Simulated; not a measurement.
# Na4Br2Cl2, PBE: a self-consistent calculation at fixed positions

Program: an electronic-structure code (development build), plane waves with its own PAW datasets. The cell is a known structure type with other elements put in, at an estimated volume. It was generated, and needn't be a real material.

## Input

Lengths are in Å, energies in eV and positions fractional. Keys for the starting density, mixing and convergence are left out.

```yaml
crystal:
  lattice:
    - [4.297518, 0.0, 0.0]
    - [0.0, 7.324993, 0.0]
    - [0.0, -2.51095, 7.001606]
  atoms:
    - { symbol: Na, position: [0.02037, 0.76842, 0.25537] }
    - { symbol: Na, position: [0.52121, 0.76797, 0.75364] }
    - { symbol: Na, position: [0.02121, 0.23203, 0.74636] }
    - { symbol: Na, position: [0.52037, 0.23158, 0.24463] }
    - { symbol: Br, position: [0.52013, 0.50073, 0.00034] }
    - { symbol: Br, position: [0.02013, 0.49927, 0.49966] }
    - { symbol: Cl, position: [0.02162, 0.99945, 0.99954] }
    - { symbol: Cl, position: [0.52162, 0.00055, 0.50046] }
kpoints:
  mp_grid: { grid: [4, 3, 3], shift: [0.5, 0.5, 0.0] }
magnetization:
  spin_polarized: false
scf:
  occupations: { method: fermi_dirac, width: 0.0836 }
  lower_state_search: "off"
hamiltonian:
  pseudopotentials: { kind: paw }
  xc: pbe
basis:
  ecutwfc: 420
```

## Result

- Free energy: -13684.4846 eV per cell, -1710.5606 eV per atom (its zero depends on the PAW datasets)
- Energy extrapolated to zero smearing: -13684.4846 eV per cell
- Valence electrons: 64
- k-points at the start of the run: 10
- Spin: not polarised

Electrons near each atom are the smooth valence density's integral over a sphere (radii in Å: Na 1.40, Br 1.40, Cl 1.28). The spheres may overlap, only waves up to 11 Å⁻¹ are summed, and the values aren't ionic charges.

| Atom | Electrons |
|---|---|
| Na 1 | 8.17 |
| Na 2 | 8.17 |
| Na 3 | 8.17 |
| Na 4 | 8.17 |
| Br 5 | 6.09 |
| Br 6 | 6.09 |
| Cl 7 | 6.21 |
| Cl 8 | 6.21 |

Long-wave Fourier components of the smooth valence density, as its integral over the cell times exp(-iG·r), in electrons:

| h k l | d, Å | Re | Im |
|---|---|---|---|
| 0 1 0 | 6.895 | 4.11 | 0.00 |
| 0 1 -1 | 6.036 | 0.00 | -0.09 |
| 0 1 1 | 4.248 | 0.00 | -0.07 |
| 1 0 1 | 3.663 | 0.34 | -0.13 |
| 1 0 -1 | 3.663 | 0.34 | -0.13 |
| 0 1 -2 | 3.660 | -0.48 | 0.00 |
| 1 1 0 | 3.647 | -0.08 | 0.00 |
| 1 -1 0 | 3.647 | 0.08 | 0.00 |
| 0 2 -1 | 3.614 | 0.00 | -0.03 |
| 1 1 -1 | 3.501 | -11.8 | 1.53 |
| 1 -1 1 | 3.501 | -11.8 | 1.53 |
| 0 0 2 | 3.501 | -12.0 | 0.00 |
| 0 2 0 | 3.447 | -11.5 | 0.00 |
| 1 1 1 | 3.021 | 39.1 | -5.14 |

This state isn't known to be the ground state.
